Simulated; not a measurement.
# Al2K2Mg, PBE: a self-consistent calculation at fixed positions

Program: an electronic-structure code (development build), plane waves with its own PAW datasets. The cell is a known structure type with other elements put in, at an estimated volume. It was generated, and needn't be a real material.

## Input

Lengths are in Å, energies in eV and positions fractional. Keys for the starting density, mixing and convergence are left out.

```yaml
crystal:
  lattice:
    - [4.346821, 0.0, 0.0]
    - [-2.173411, 3.764461, 0.0]
    - [0.0, 0.0, 7.487551]
  atoms:
    - { symbol: Al, position: [0.33333, 0.66667, 0.3773] }
    - { symbol: Al, position: [0.66667, 0.33333, 0.6227] }
    - { symbol: K, position: [0.33333, 0.66667, 0.7346] }
    - { symbol: K, position: [0.66667, 0.33333, 0.2654] }
    - { symbol: Mg, position: [0.0, 0.0, 0.0] }
kpoints:
  mp_grid: { grid: [5, 5, 3], shift: [0.0, 0.0, 0.0] }
magnetization:
  spin_polarized: false
scf:
  occupations: { method: fermi_dirac, width: 0.0272 }
  lower_state_search: "off"
hamiltonian:
  pseudopotentials: { kind: paw }
  xc: pbe
basis:
  ecutwfc: 420
```

## Result

- Free energy: -6066.8504 eV per cell, -1213.3701 eV per atom (its zero depends on the PAW datasets)
- Energy extrapolated to zero smearing: -6066.8479 eV per cell
- Valence electrons: 34
- k-points at the start of the run: 12
- Spin: not polarised

Electrons near each atom are the smooth valence density's integral over a sphere (radii in Å: Al 1.40, K 1.40, Mg 1.40). The spheres may overlap, only waves up to 11 Å⁻¹ are summed, and the values aren't ionic charges.

| Atom | Electrons |
|---|---|
| Al 1 | 1.99 |
| Al 2 | 1.99 |
| K 3 | 8.17 |
| K 4 | 8.17 |
| Mg 5 | 8.80 |

Long-wave Fourier components of the smooth valence density, as its integral over the cell times exp(-iG·r), in electrons:

| h k l | d, Å | Re | Im |
|---|---|---|---|
| 0 0 1 | 7.488 | 4.33 | 0.00 |
| 1 -1 0 | 3.764 | 0.72 | 0.00 |
| 1 0 0 | 3.764 | 0.72 | 0.00 |
| 0 1 0 | 3.764 | 0.72 | 0.00 |
| 0 0 2 | 3.744 | -3.79 | 0.00 |
| 1 0 1 | 3.363 | 16.9 | 0.00 |
| 1 0 -1 | 3.363 | -0.12 | 0.00 |
| 1 -1 1 | 3.363 | -0.12 | 0.00 |
| 1 -1 -1 | 3.363 | 16.9 | 0.00 |
| 0 1 1 | 3.363 | -0.12 | 0.00 |
| 0 1 -1 | 3.363 | 16.9 | 0.00 |
| 1 -1 2 | 2.655 | 12.2 | 0.00 |
| 1 -1 -2 | 2.655 | 9.89 | 0.00 |
| 0 1 2 | 2.655 | 12.2 | 0.00 |

This state isn't known to be the ground state.
